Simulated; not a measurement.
# F12Ag2Sn2, a composed functional: a self-consistent calculation at fixed positions

Program: an electronic-structure code (development build), plane waves with its own PAW datasets. The cell is a slab in vacuum. It was generated, and needn't be a real material.

## Input

Lengths are in Å, energies in eV and positions fractional. Keys for the starting density, mixing and convergence are left out.

```yaml
crystal:
  lattice:
    - [5.199551, 0.0, 0.0]
    - [-2.393248, 5.01658, 0.0]
    - [0.0, 0.0, 24.82540691]
  atoms:
    - { symbol: F, position: [0.820872, 0.61446, 0.42749572] }
    - { symbol: F, position: [0.245535, 0.371549, 0.60343813] }
    - { symbol: F, position: [0.412553, 0.238371, 0.34239117] }
    - { symbol: F, position: [0.838195, 0.024023, 0.51384416] }
    - { symbol: F, position: [0.26869, 0.515376, 0.48357905] }
    - { symbol: F, position: [0.694964, 0.294727, 0.65760884] }
    - { symbol: F, position: [0.414299, 0.076053, 0.45694094] }
    - { symbol: F, position: [0.902762, 0.90389, 0.63394665] }
    - { symbol: F, position: [0.359335, 0.696056, 0.36508035] }
    - { symbol: F, position: [0.775317, 0.441666, 0.53636387] }
    - { symbol: F, position: [0.919434, 0.152394, 0.40398469] }
    - { symbol: F, position: [0.354393, 0.906185, 0.58257521] }
    - { symbol: Ag, position: [0.161108, 0.961919, 0.38640523] }
    - { symbol: Ag, position: [0.569572, 0.699771, 0.55562955] }
    - { symbol: Sn, position: [0.874383, 0.346712, 0.47086919] }
    - { symbol: Sn, position: [0.326415, 0.124311, 0.64516463] }
kpoints:
  mp_grid: { grid: [4, 4, 1], shift: [0.0, 0.0, 0.0] }
magnetization:
  spin_polarized: false
scf:
  occupations: { method: fermi_dirac }
  lower_state_search: "off"
hamiltonian:
  pseudopotentials: { kind: paw }
  xc: { exchange: rpbe, correlation: lda }
efield:
  axis: 3
  dipole_correction: true
  amplitude: 0.146
basis:
  ecutwfc: 420
```

## Result

- Free energy: -37312.6732 eV per cell, -2332.0421 eV per atom (its zero depends on the PAW datasets)
- Energy extrapolated to zero smearing: -37312.5595 eV per cell
- Valence electrons: 150
- k-points at the start of the run: 10
- Spin: not polarised

Electrons near each atom are the smooth valence density's integral over a sphere (radii in Å: F 0.96, Ag 1.40, Sn 1.40). The spheres may overlap, only waves up to 11 Å⁻¹ are summed, and the values aren't ionic charges.

| Atom | Electrons |
|---|---|
| F 1 | 6.73 |
| F 2 | 6.77 |
| F 3 | 6.60 |
| F 4 | 6.78 |
| F 5 | 6.79 |
| F 6 | 6.80 |
| F 7 | 6.71 |
| F 8 | 6.68 |
| F 9 | 6.52 |
| F 10 | 6.82 |
| F 11 | 6.73 |
| F 12 | 6.76 |
| Ag 13 | 18.10 |
| Ag 14 | 18.04 |
| Sn 15 | 12.93 |
| Sn 16 | 12.97 |

Long-wave Fourier components of the smooth valence density, as its integral over the cell times exp(-iG·r), in electrons:

| h k l | d, Å | Re | Im |
|---|---|---|---|
| 0 0 1 | 24.825 | -122 | 2.63 |
| 0 0 2 | 12.413 | 56.5 | -1.76 |
| 0 0 3 | 8.275 | 5.81 | -1.91 |
| 0 0 4 | 6.206 | -32.8 | 3.95 |
| 0 1 0 | 5.017 | 13.3 | -8.09 |
| 0 0 5 | 4.965 | 22.2 | -0.88 |
| 0 1 1 | 4.917 | -3.45 | 0.69 |
| 0 1 -1 | 4.917 | -9.57 | 5.79 |
| 1 0 0 | 4.693 | -7.12 | -7.42 |
| 0 1 2 | 4.651 | -9.22 | 11.7 |
| 0 1 -2 | 4.651 | -9.36 | 0.09 |
| 1 0 1 | 4.611 | -5.22 | -8.41 |
| 1 0 -1 | 4.611 | 13.4 | 10.7 |
| 1 -1 0 | 4.538 | 6.02 | -11.1 |

This state isn't known to be the ground state.
